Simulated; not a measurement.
# Si4Ir4Er4, r2SCAN: a self-consistent calculation at fixed positions

Program: an electronic-structure code (development build), plane waves with its own PAW datasets. The cell is strained, with displaced atoms. It was generated, and needn't be a real material.

## Input

Lengths are in Å, energies in eV and positions fractional. Keys for the starting density, mixing and convergence are left out.

```yaml
crystal:
  lattice:
    - [6.939317, 0.033672, -0.002276]
    - [0.020796, 4.297709, 0.030892]
    - [-0.002515, 0.055289, 7.632641]
  atoms:
    - { symbol: Si, position: [0.285552, 0.328649, 0.380555] }
    - { symbol: Si, position: [0.25006, 0.77823, 0.850802] }
    - { symbol: Si, position: [0.755026, 0.263786, 0.131824] }
    - { symbol: Si, position: [0.76832, 0.715918, 0.620221] }
    - { symbol: Ir, position: [0.097146, 0.273937, 0.075384] }
    - { symbol: Ir, position: [0.360438, 0.673286, 0.552799] }
    - { symbol: Ir, position: [0.615576, 0.204764, 0.43298] }
    - { symbol: Ir, position: [0.84692, 0.764209, 0.957843] }
    - { symbol: Er, position: [0.994659, 0.231408, 0.728974] }
    - { symbol: Er, position: [0.473873, 0.761272, 0.193799] }
    - { symbol: Er, position: [0.489348, 0.306405, 0.823457] }
    - { symbol: Er, position: [0.985873, 0.747892, 0.275364] }
kpoints:
  mp_grid: { grid: [3, 4, 3], shift: [0.0, 0.0, 0.0] }
magnetization:
  spin_polarized: false
scf:
  occupations: { method: gaussian, width: 0.1765 }
  lower_state_search: standard
hamiltonian:
  pseudopotentials: { kind: paw }
  xc: r2scan
basis:
  ecutwfc: 500
```

## Result

- Free energy: -98744.0935 eV per cell, -8228.6745 eV per atom (its zero depends on the PAW datasets)
- Energy extrapolated to zero smearing: -98743.6278 eV per cell
- Valence electrons: 172
- k-points at the start of the run: 19
- Spin: not polarised

Electrons near each atom are the smooth valence density's integral over a sphere (radii in Å: Si 1.40, Ir 1.40, Er 1.40). The spheres may overlap, only waves up to 11 Å⁻¹ are summed, and the values aren't ionic charges.

| Atom | Electrons |
|---|---|
| Si 1 | 4.19 |
| Si 2 | 3.47 |
| Si 3 | 3.68 |
| Si 4 | 3.27 |
| Ir 5 | 16.11 |
| Ir 6 | 16.28 |
| Ir 7 | 16.02 |
| Ir 8 | 16.07 |
| Er 9 | 20.14 |
| Er 10 | 20.11 |
| Er 11 | 20.11 |
| Er 12 | 20.23 |

Long-wave Fourier components of the smooth valence density, as its integral over the cell times exp(-iG·r), in electrons:

| h k l | d, Å | Re | Im |
|---|---|---|---|
| 0 0 1 | 7.632 | 9.50 | -4.88 |
| 1 0 0 | 6.939 | 0.07 | 0.08 |
| 1 0 -1 | 5.136 | 16.0 | 4.41 |
| 1 0 1 | 5.132 | 16.9 | 3.38 |
| 0 1 0 | 4.297 | -7.59 | 0.56 |
| 0 0 2 | 3.816 | -19.8 | 1.16 |
| 0 1 1 | 3.768 | 40.4 | -6.02 |
| 0 1 -1 | 3.722 | -39.6 | 5.03 |
| 1 1 0 | 3.669 | 6.77 | 7.29 |
| 1 -1 0 | 3.638 | 6.27 | 9.90 |
| 2 0 0 | 3.470 | 55.3 | 12.1 |
| 1 0 -2 | 3.345 | 6.94 | 11.6 |
| 1 0 2 | 3.343 | -25.0 | -4.93 |
| 1 1 1 | 3.322 | -20.6 | 1.84 |

This state isn't known to be the ground state.
